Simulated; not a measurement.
# Sr2H2Ge2Ga2, PBE: a self-consistent calculation at fixed positions

Program: an electronic-structure code (development build), plane waves with its own PAW datasets. The cell is strained, with displaced atoms. It was generated, and needn't be a real material.

## Input

Lengths are in Å, energies in eV and positions fractional. Keys for the starting density, mixing and convergence are left out.

```yaml
crystal:
  lattice:
    - [4.126934, 0.061742, -4.774306]
    - [-2.082927, 3.637305, -0.061967]
    - [4.341208, 0.017028, 4.956368]
  atoms:
    - { symbol: Sr, position: [0.985583, 0.965636, 0.96788] }
    - { symbol: Sr, position: [0.494802, 0.011246, 0.512771] }
    - { symbol: H, position: [0.357381, 0.35805, 0.291413] }
    - { symbol: H, position: [0.880582, 0.280807, 0.769378] }
    - { symbol: Ge, position: [0.443889, 0.658289, 0.864143] }
    - { symbol: Ge, position: [0.946515, 0.651177, 0.346342] }
    - { symbol: Ga, position: [0.042968, 0.343225, 0.599015] }
    - { symbol: Ga, position: [0.571018, 0.311745, 0.107356] }
kpoints:
  mp_grid: { grid: [3, 5, 3], shift: [0.5, 0.5, 0.0] }
magnetization:
  spin_polarized: false
scf:
  occupations: { method: fermi_dirac }
  lower_state_search: "off"
hamiltonian:
  pseudopotentials: { kind: paw }
  xc: pbe
basis:
  ecutwfc: 420
```

## Result

- Free energy: -23279.4733 eV per cell, -2909.9342 eV per atom (its zero depends on the PAW datasets)
- Energy extrapolated to zero smearing: -23279.4719 eV per cell
- Valence electrons: 76
- k-points at the start of the run: 23
- Spin: not polarised

Electrons near each atom are the smooth valence density's integral over a sphere (radii in Å: Sr 1.40, H 0.66, Ge 1.40, Ga 1.40). The spheres may overlap, only waves up to 11 Å⁻¹ are summed, and the values aren't ionic charges.

| Atom | Electrons |
|---|---|
| Sr 1 | 8.07 |
| Sr 2 | 8.08 |
| H 3 | 0.64 |
| H 4 | 0.71 |
| Ge 5 | 13.09 |
| Ge 6 | 13.09 |
| Ga 7 | 12.27 |
| Ga 8 | 12.17 |

Long-wave Fourier components of the smooth valence density, as its integral over the cell times exp(-iG·r), in electrons:

| h k l | d, Å | Re | Im |
|---|---|---|---|
| 0 0 1 | 5.977 | 0.47 | 0.86 |
| 1 0 0 | 5.789 | 0.81 | 2.04 |
| 1 0 -1 | 4.862 | -25.8 | 5.59 |
| 0 1 -1 | 3.890 | 1.78 | 0.38 |
| 1 -1 0 | 3.807 | -4.24 | -1.15 |
| 1 0 1 | 3.692 | -7.28 | -1.08 |
| 0 1 0 | 3.656 | -11.0 | -0.35 |
| 1 -1 1 | 3.632 | -12.3 | -0.66 |
| 1 0 -2 | 3.005 | -3.23 | -2.04 |
| 0 0 2 | 2.989 | 7.55 | 2.85 |
| 0 1 -2 | 2.971 | 40.1 | -4.79 |
| 1 1 -1 | 2.936 | 11.9 | -1.66 |
| 2 0 -1 | 2.932 | 0.22 | -2.43 |
| 1 -1 -1 | 2.909 | 38.5 | -4.42 |

This state isn't known to be the ground state.
